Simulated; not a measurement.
# Te4Ni6Bi4, PBE: a self-consistent calculation at fixed positions

Program: an electronic-structure code (development build), plane waves with its own PAW datasets. The cell is a known structure type with other elements put in, then strained and with its atoms displaced. It was generated, and needn't be a real material.

## Input

Lengths are in Å, energies in eV and positions fractional. Keys for the starting density, mixing and convergence are left out.

```yaml
crystal:
  lattice:
    - [5.860047, 4.095329, 0.040215]
    - [5.917052, -4.17347, -0.006966]
    - [-0.055135, -4.167962, -6.066824]
  atoms:
    - { symbol: Te, position: [0.497216, 0.726735, 0.194508] }
    - { symbol: Te, position: [0.072979, 0.6978, 0.820837] }
    - { symbol: Te, position: [0.495052, 0.26604, 0.809935] }
    - { symbol: Te, position: [0.931915, 0.292397, 0.186844] }
    - { symbol: Ni, position: [0.005662, 0.005775, 0.497387] }
    - { symbol: Ni, position: [0.512691, 0.494951, 0.496223] }
    - { symbol: Bi, position: [0.524313, 0.201634, 0.318746] }
    - { symbol: Bi, position: [0.505091, 0.770789, 0.719576] }
    - { symbol: Ni, position: [0.232302, 0.011587, 0.221936] }
    - { symbol: Ni, position: [0.776733, 0.988052, 0.790494] }
    - { symbol: Bi, position: [0.006681, 0.259623, 0.759788] }
    - { symbol: Bi, position: [0.007809, 0.76473, 0.248483] }
    - { symbol: Ni, position: [0.77071, 0.72527, 0.518382] }
    - { symbol: Ni, position: [0.242698, 0.285997, 0.510558] }
kpoints:
  mp_grid: { grid: [3, 3, 3], shift: [0.5, 0.0, 0.5] }
magnetization:
  spin_polarized: false
scf:
  occupations: { method: fermi_dirac }
  lower_state_search: "off"
hamiltonian:
  pseudopotentials: { kind: paw }
  xc: pbe
basis:
  ecutwfc: 420
```

## Result

- Free energy: -112544.3563 eV per cell, -8038.8826 eV per atom (its zero depends on the PAW datasets)
- Energy extrapolated to zero smearing: -112544.2569 eV per cell
- Valence electrons: 232
- k-points at the start of the run: 14
- Spin: not polarised

Electrons near each atom are the smooth valence density's integral over a sphere (radii in Å: Te 1.40, Ni 1.38, Bi 1.40). The spheres may overlap, only waves up to 11 Å⁻¹ are summed, and the values aren't ionic charges.

| Atom | Electrons |
|---|---|
| Te 1 | 14.35 |
| Te 2 | 14.34 |
| Te 3 | 14.37 |
| Te 4 | 14.38 |
| Ni 5 | 17.84 |
| Ni 6 | 17.91 |
| Bi 7 | 12.75 |
| Bi 8 | 12.73 |
| Ni 9 | 17.94 |
| Ni 10 | 17.90 |
| Bi 11 | 12.74 |
| Bi 12 | 12.74 |
| Ni 13 | 17.72 |
| Ni 14 | 17.77 |

Long-wave Fourier components of the smooth valence density, as its integral over the cell times exp(-iG·r), in electrons:

| h k l | d, Å | Re | Im |
|---|---|---|---|
| 0 0 1 | 6.043 | -45.2 | 2.55 |
| 0 1 0 | 5.934 | 21.2 | -0.77 |
| 0 1 1 | 5.932 | 7.19 | -1.28 |
| 1 0 -1 | 5.923 | 27.7 | -0.84 |
| 1 1 0 | 5.887 | 6.13 | 0.69 |
| 1 0 0 | 5.829 | 5.10 | 0.59 |
| 1 1 -1 | 4.253 | 37.0 | 5.45 |
| 1 1 1 | 4.182 | -30.1 | -8.15 |
| 1 -1 -1 | 4.134 | -31.3 | 0.24 |
| 1 0 -2 | 3.485 | 2.94 | 3.76 |
| 0 1 -1 | 3.468 | 7.25 | 5.80 |
| 0 1 2 | 3.467 | -18.2 | 0.67 |
| 1 -1 -2 | 3.430 | 39.8 | 1.71 |
| 1 2 0 | 3.429 | 6.69 | 3.05 |

This state isn't known to be the ground state.
